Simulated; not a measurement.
# Pt4Sn4Hf4, r2SCAN: a self-consistent calculation at fixed positions

Program: an electronic-structure code (development build), plane waves with its own PAW datasets. The cell is strained, with displaced atoms. It was generated, and needn't be a real material.

## Input

Lengths are in Å, energies in eV and positions fractional. Keys for the starting density, mixing and convergence are left out.

```yaml
crystal:
  lattice:
    - [-6.252332, 0.043362, 0.014327]
    - [-0.014327, 0.021358, 6.341818]
    - [3.07564, 6.254866, 3.185104]
  atoms:
    - { symbol: Pt, position: [0.77042, 0.252467, 0.485352] }
    - { symbol: Pt, position: [0.259369, 0.775483, 0.477893] }
    - { symbol: Pt, position: [0.003112, 0.465297, 0.990613] }
    - { symbol: Pt, position: [0.46656, 0.989892, 0.996703] }
    - { symbol: Sn, position: [0.999497, 0.992181, 0.008814] }
    - { symbol: Sn, position: [0.485224, 0.523435, 0.98788] }
    - { symbol: Sn, position: [0.743888, 0.794859, 0.462407] }
    - { symbol: Sn, position: [0.252147, 0.267041, 0.498431] }
    - { symbol: Hf, position: [0.88395, 0.113768, 0.257504] }
    - { symbol: Hf, position: [0.36607, 0.584432, 0.252927] }
    - { symbol: Hf, position: [0.634128, 0.883005, 0.750283] }
    - { symbol: Hf, position: [0.123372, 0.371519, 0.762922] }
kpoints:
  mp_grid: { grid: [3, 3, 3], shift: [0.0, 0.0, 0.0] }
magnetization:
  spin_polarized: false
scf:
  occupations: { method: cold, width: 0.2072 }
  lower_state_search: "off"
hamiltonian:
  pseudopotentials: { kind: paw }
  xc: r2scan
basis:
  ecutwfc: 500
```

## Result

- Free energy: -137233.9388 eV per cell, -11436.1616 eV per atom (its zero depends on the PAW datasets)
- Energy extrapolated to zero smearing: -137233.9419 eV per cell
- Valence electrons: 232
- k-points at the start of the run: 14
- Spin: not polarised

Electrons near each atom are the smooth valence density's integral over a sphere (radii in Å: Pt 1.40, Sn 1.40, Hf 1.40). The spheres may overlap, only waves up to 11 Å⁻¹ are summed, and the values aren't ionic charges.

| Atom | Electrons |
|---|---|
| Pt 1 | 17.16 |
| Pt 2 | 17.09 |
| Pt 3 | 17.23 |
| Pt 4 | 17.09 |
| Sn 5 | 12.59 |
| Sn 6 | 12.57 |
| Sn 7 | 12.59 |
| Sn 8 | 12.64 |
| Hf 9 | 24.50 |
| Hf 10 | 24.38 |
| Hf 11 | 24.16 |
| Hf 12 | 24.36 |

Long-wave Fourier components of the smooth valence density, as the integral over the cell of the density times exp(-iG·r), in electrons:

| h k l | d, Å | Re | Im |
|---|---|---|---|
| 0 0 1 | 6.265 | 0.88 | -5.17 |
| 0 1 1 | 5.674 | -4.33 | 0.57 |
| 0 1 0 | 5.643 | 3.39 | -5.29 |
| 1 0 0 | 5.625 | 3.79 | -5.46 |
| 1 0 -1 | 5.564 | 1.54 | -4.26 |
| 1 1 0 | 4.462 | -0.13 | 0.49 |
| 1 -1 -1 | 4.442 | 0.63 | 5.89 |
| 1 1 1 | 3.660 | -10.0 | -83.1 |
| 1 -1 0 | 3.633 | -6.31 | 83.9 |
| 1 -1 -2 | 3.615 | -12.3 | -67.2 |
| 1 1 -1 | 3.610 | -20.1 | 72.6 |
| 0 1 2 | 3.499 | 2.69 | -1.14 |
| 1 0 1 | 3.495 | -0.27 | -6.10 |
| 0 1 -1 | 3.478 | -5.02 | -0.52 |

This state isn't known to be the ground state.
